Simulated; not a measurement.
# As2B2O8, a composed functional: a self-consistent calculation at fixed positions

Program: an electronic-structure code (development build), plane waves with its own PAW datasets. The cell is strained, with displaced atoms. It was generated, and needn't be a real material.

## Input

Lengths are in Å, energies in eV and positions fractional. Keys for the starting density, mixing and convergence are left out.

```yaml
crystal:
  lattice:
    - [-2.160744, 6.678911, 3.600251]
    - [4.489253, 0.075415, -0.038362]
    - [2.311574, 2.18737, -3.424692]
  atoms:
    - { symbol: As, position: [0.003979, 0.995236, 0.000819] }
    - { symbol: As, position: [0.499372, 0.00736, 0.499691] }
    - { symbol: B, position: [0.37749, 0.281499, 0.855577] }
    - { symbol: B, position: [0.860141, 0.246884, 0.367044] }
    - { symbol: O, position: [0.208889, 0.30696, 0.921416] }
    - { symbol: O, position: [0.70294, 0.293865, 0.434717] }
    - { symbol: O, position: [0.352962, 0.11499, 0.637042] }
    - { symbol: O, position: [0.846034, 0.121046, 0.12642] }
    - { symbol: O, position: [0.448437, 0.982204, 0.166325] }
    - { symbol: O, position: [0.944256, 0.984091, 0.669129] }
    - { symbol: O, position: [0.012328, 0.596018, 0.297632] }
    - { symbol: O, position: [0.504515, 0.606842, 0.802092] }
kpoints:
  mp_grid: { grid: [3, 5, 5], shift: [0.0, 0.0, 0.0] }
magnetization:
  spin_polarized: false
scf:
  occupations: { method: cold, width: 0.0124 }
  lower_state_search: "off"
hamiltonian:
  pseudopotentials: { kind: paw }
  xc: { exchange: { slater: 0.49, b88: 0.51 }, correlation: lda }
basis:
  ecutwfc: 420
```

## Result

- Free energy: -14517.8418 eV per cell, -1209.8202 eV per atom (its zero depends on the PAW datasets)
- Energy extrapolated to zero smearing: -14517.8418 eV per cell
- Valence electrons: 84
- k-points at the start of the run: 38
- Spin: not polarised

Electrons near each atom are the smooth valence density's integral over a sphere (radii in Å: As 1.40, B 1.15, O 0.95). The spheres may overlap, only waves up to 11 Å⁻¹ are summed, and the values aren't ionic charges.

| Atom | Electrons |
|---|---|
| As 1 | 16.89 |
| As 2 | 17.28 |
| B 3 | 4.73 |
| B 4 | 4.66 |
| O 5 | 5.90 |
| O 6 | 5.96 |
| O 7 | 5.94 |
| O 8 | 5.87 |
| O 9 | 5.92 |
| O 10 | 5.96 |
| O 11 | 5.91 |
| O 12 | 6.00 |

Long-wave Fourier components of the smooth valence density, as its integral over the cell times exp(-iG·r), in electrons:

| h k l | d, Å | Re | Im |
|---|---|---|---|
| 1 0 0 | 7.590 | -0.65 | -0.28 |
| 0 0 1 | 4.015 | 0.22 | 0.60 |
| 0 1 1 | 3.892 | -0.16 | 1.08 |
| 2 0 0 | 3.795 | 27.9 | 12.0 |
| 1 -1 -1 | 3.792 | 28.9 | -11.6 |
| 1 -1 0 | 3.763 | -0.82 | -0.20 |
| 0 1 0 | 3.730 | 27.7 | -12.3 |
| 1 0 1 | 3.661 | 27.4 | -12.0 |
| 1 0 -1 | 3.447 | 10.6 | -0.29 |
| 1 1 1 | 3.207 | 17.2 | 0.75 |
| 2 -1 0 | 3.099 | 16.5 | -1.83 |
| 2 -1 -1 | 3.046 | -0.42 | -2.21 |
| 1 1 0 | 3.045 | 0.20 | 1.31 |
| 2 0 1 | 2.864 | -0.83 | -0.19 |

This state isn't known to be the ground state.
